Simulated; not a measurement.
# Cl2B2N2H10, r2SCAN: a self-consistent calculation at fixed positions

Program: an electronic-structure code (development build), plane waves with its own PAW datasets. The cell is strained, with displaced atoms. It was generated, and needn't be a real material.

## Input

Lengths are in Å, energies in eV and positions fractional. Keys for the starting density, mixing and convergence are left out.

```yaml
crystal:
  lattice:
    - [3.246186, 2.859859, -0.020092]
    - [3.277606, -2.895415, -0.011933]
    - [0.039614, 0.011421, -8.026115]
  atoms:
    - { symbol: Cl, position: [0.648546, 0.324912, 0.161935] }
    - { symbol: Cl, position: [0.347572, 0.649285, 0.655347] }
    - { symbol: B, position: [0.836774, 0.182144, 0.971526] }
    - { symbol: B, position: [0.154649, 0.856219, 0.473362] }
    - { symbol: "N", position: [0.07495, 0.931598, 0.059392] }
    - { symbol: "N", position: [0.897959, 0.090025, 0.539846] }
    - { symbol: H, position: [0.999767, 0.347867, 0.895778] }
    - { symbol: H, position: [0.002579, 0.683192, 0.412545] }
    - { symbol: H, position: [0.720801, 0.053714, 0.922204] }
    - { symbol: H, position: [0.302142, 0.967497, 0.421127] }
    - { symbol: H, position: [0.22485, 0.795636, 0.968055] }
    - { symbol: H, position: [0.794013, 0.227582, 0.458979] }
    - { symbol: H, position: [0.012664, 0.753611, 0.119446] }
    - { symbol: H, position: [0.997235, 0.271579, 0.629476] }
    - { symbol: H, position: [0.255115, 0.993945, 0.107447] }
    - { symbol: H, position: [0.744104, 0.032926, 0.613644] }
kpoints:
  mp_grid: { grid: [4, 4, 3], shift: [0.5, 0.0, 0.0] }
magnetization:
  spin_polarized: false
scf:
  occupations: { method: fermi_dirac }
  lower_state_search: "off"
hamiltonian:
  pseudopotentials: { kind: paw }
  xc: r2scan
basis:
  ecutwfc: 500
```

## Result

- Free energy: -3412.3711 eV per cell, -213.2732 eV per atom (its zero depends on the PAW datasets)
- Energy extrapolated to zero smearing: -3412.3711 eV per cell
- Valence electrons: 40
- k-points at the start of the run: 24
- Spin: not polarised

Electrons near each atom are the smooth valence density's integral over a sphere (radii in Å: Cl 1.28, B 1.15, N 1.02, H 0.66). The spheres may overlap, only waves up to 11 Å⁻¹ are summed, and the values aren't ionic charges.

| Atom | Electrons |
|---|---|
| Cl 1 | 6.41 |
| Cl 2 | 6.35 |
| B 3 | 4.10 |
| B 4 | 4.17 |
| N 5 | 5.68 |
| N 6 | 5.67 |
| H 7 | 0.78 |
| H 8 | 0.83 |
| H 9 | 1.11 |
| H 10 | 1.05 |
| H 11 | 0.82 |
| H 12 | 1.07 |
| H 13 | 1.03 |
| H 14 | 0.69 |
| H 15 | 1.12 |
| H 16 | 1.11 |

Long-wave Fourier components of the smooth valence density, as its integral over the cell times exp(-iG·r), in electrons:

| h k l | d, Å | Re | Im |
|---|---|---|---|
| 0 0 1 | 8.026 | -0.40 | -0.58 |
| 0 1 0 | 4.339 | 6.60 | -1.31 |
| 1 0 0 | 4.292 | 6.31 | 0.52 |
| 0 0 2 | 4.013 | 9.15 | -11.1 |
| 0 1 1 | 3.824 | -2.79 | -4.19 |
| 0 1 -1 | 3.810 | 3.33 | -1.78 |
| 1 0 1 | 3.799 | 3.18 | 1.99 |
| 1 0 -1 | 3.772 | -2.77 | 2.44 |
| 1 1 0 | 3.262 | 18.6 | 0.49 |
| 1 1 1 | 3.032 | 0.27 | -0.45 |
| 1 1 -1 | 3.011 | -0.53 | 0.53 |
| 0 1 2 | 2.953 | 8.49 | -0.21 |
| 1 0 2 | 2.944 | 7.79 | 1.41 |
| 0 1 -2 | 2.940 | 8.44 | -0.28 |

This state isn't known to be the ground state.
